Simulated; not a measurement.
# CaCoO2, HSE06: a self-consistent calculation at fixed positions

Program: an electronic-structure code (development build), plane waves with its own PAW datasets. The cell is a known structure type with other elements put in, at an estimated volume. It was generated, and needn't be a real material.

## Input

Lengths are in Å, energies in eV and positions fractional. Keys for the starting density, mixing and convergence are left out.

```yaml
crystal:
  lattice:
    - [3.888064, 0.0, 0.0]
    - [0.0, 3.888064, 0.0]
    - [0.0, 0.0, 3.351979]
  atoms:
    - { symbol: Ca, position: [0.5, 0.5, 0.5] }
    - { symbol: Co, position: [0.0, 0.0, 0.0], spin: 3.0 }
    - { symbol: O, position: [0.5, 0.0, 0.0] }
    - { symbol: O, position: [0.0, 0.5, 0.0] }
kpoints:
  mp_grid: { grid: [5, 5, 5], shift: [0, 0, 0] }
magnetization:
  spin_polarized: true
scf:
  occupations: { method: fermi_dirac }
hamiltonian:
  pseudopotentials: { kind: paw }
  xc: hse06
basis:
  ecutwfc: 420
```

## Result

- Free energy: -8079.5161 eV per cell, -2019.8790 eV per atom (its zero depends on the PAW datasets)
- Energy extrapolated to zero smearing: -8079.5155 eV per cell
- Valence electrons: 39
- k-points at the start of the run: 18
- Spin: collinear
- Total spin moment of the cell: about 3.0 μB

Electrons near each atom are the smooth valence density's integral over a sphere (radii in Å: Ca 1.40, Co 1.39, O 0.95). The spheres may overlap, only waves up to 11 Å⁻¹ are summed, and the values aren't ionic charges. The spin moments are the program's own, from other spheres that don't overlap.

| Atom | Electrons | Spin moment, μB |
|---|---|---|
| Ca 1 | 8.44 | -0.01 |
| Co 2 | 16.88 | 2.54 |
| O 3 | 5.75 | 0.15 |
| O 4 | 5.75 | 0.15 |

Long-wave Fourier components of the smooth valence density, as its integral over the cell times exp(-iG·r), in electrons:

| h k l | d, Å | Re | Im |
|---|---|---|---|
| 0 1 0 | 3.888 | 7.04 | 0.00 |
| 1 0 0 | 3.888 | 7.04 | 0.00 |
| 0 0 1 | 3.352 | 16.7 | 0.00 |
| 1 1 0 | 2.749 | 8.46 | 0.00 |
| 1 -1 0 | 2.749 | 8.56 | 0.00 |
| 0 1 1 | 2.539 | 16.1 | 0.00 |
| 0 1 -1 | 2.539 | 16.1 | 0.00 |
| 1 0 1 | 2.539 | 16.1 | 0.00 |
| 1 0 -1 | 2.539 | 16.1 | 0.00 |
| 1 1 1 | 2.126 | -0.43 | 0.00 |
| 1 1 -1 | 2.126 | -0.43 | 0.00 |
| 1 -1 1 | 2.126 | -0.43 | 0.00 |
| 1 -1 -1 | 2.126 | -0.43 | 0.00 |
| 0 2 0 | 1.944 | 18.7 | 0.00 |

This state isn't known to be the ground state. A hybrid can settle in a wrong state on a partly filled d or f shell, so these values are doubtful.
